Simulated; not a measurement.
# IrAg2F6, a composed functional: a self-consistent calculation at fixed positions

Program: an electronic-structure code (development build), plane waves with its own PAW datasets. The cell is a known structure type with other elements put in, at an estimated volume. It was generated, and needn't be a real material.

## Input

Lengths are in Å, energies in eV and positions fractional. Keys for the starting density, mixing and convergence are left out.

```yaml
crystal:
  lattice:
    - [2.626445, 4.549136, 0.0]
    - [-2.626445, 4.549136, 0.0]
    - [0.0, 0.0, 4.216791]
  atoms:
    - { symbol: Ir, position: [0.0, 0.0, 0.5] }
    - { symbol: Ag, position: [0.6667, 0.6666, 0.20338] }
    - { symbol: Ag, position: [0.3333, 0.3334, 0.79662] }
    - { symbol: F, position: [0.15652, 0.15648, 0.2798] }
    - { symbol: F, position: [0.687, 0.15652, 0.2798] }
    - { symbol: F, position: [0.15648, 0.687, 0.2798] }
    - { symbol: F, position: [0.313, 0.84352, 0.7202] }
    - { symbol: F, position: [0.84352, 0.84348, 0.7202] }
    - { symbol: F, position: [0.84348, 0.313, 0.7202] }
kpoints:
  mp_grid: { grid: [2, 2, 3], shift: [0, 0, 0] }
magnetization:
  spin_polarized: false
scf:
  occupations: { method: fermi_dirac }
hamiltonian:
  pseudopotentials: { kind: paw }
  xc:
    exchange: pbe
    correlation: pbe
    exx: { coeff: 0.447, omega: 0.222 }
basis:
  ecutwfc: 420
```

## Result

The hybrid ran on the mesh above. Its free energy and density were then corrected to a 4×4×4 mesh, by adding the change that a PBE run showed between the two meshes.

- Free energy: -31967.9148 eV per cell, -3551.9905 eV per atom (its zero depends on the PAW datasets)
- Valence electrons: 97
- k-points at the start of the run: 6
- Spin: not polarised

Electrons near each atom are the smooth valence density's integral over a sphere (radii in Å: Ir 1.40, Ag 1.40, F 0.96). The spheres may overlap, only waves up to 11 Å⁻¹ are summed, and the values aren't ionic charges.

| Atom | Electrons |
|---|---|
| Ir 1 | 20.42 |
| Ag 2 | 17.76 |
| Ag 3 | 17.76 |
| F 4 | 7.02 |
| F 5 | 7.02 |
| F 6 | 7.02 |
| F 7 | 7.02 |
| F 8 | 7.02 |
| F 9 | 7.02 |

Long-wave Fourier components of the smooth valence density, as its integral over the cell times exp(-iG·r), in electrons:

| h k l | d, Å | Re | Im |
|---|---|---|---|
| 0 1 0 | 4.549 | 6.44 | 0.00 |
| 1 0 0 | 4.549 | 6.46 | 0.00 |
| 1 1 0 | 4.549 | 6.46 | 0.00 |
| 0 0 1 | 4.217 | -10.7 | 0.00 |
| 0 1 1 | 3.092 | -1.92 | 0.00 |
| 0 1 -1 | 3.092 | -28.7 | 0.00 |
| 1 0 1 | 3.092 | -1.91 | 0.00 |
| 1 0 -1 | 3.092 | -28.7 | 0.00 |
| 1 1 1 | 3.092 | -28.7 | 0.00 |
| 1 1 -1 | 3.092 | -1.91 | 0.00 |
| 1 -1 0 | 2.626 | 21.7 | -0.01 |
| 1 2 0 | 2.626 | 21.7 | -0.01 |
| 2 1 0 | 2.626 | 21.7 | 0.01 |
| 0 2 0 | 2.275 | -16.4 | 0.00 |

This state isn't known to be the ground state.
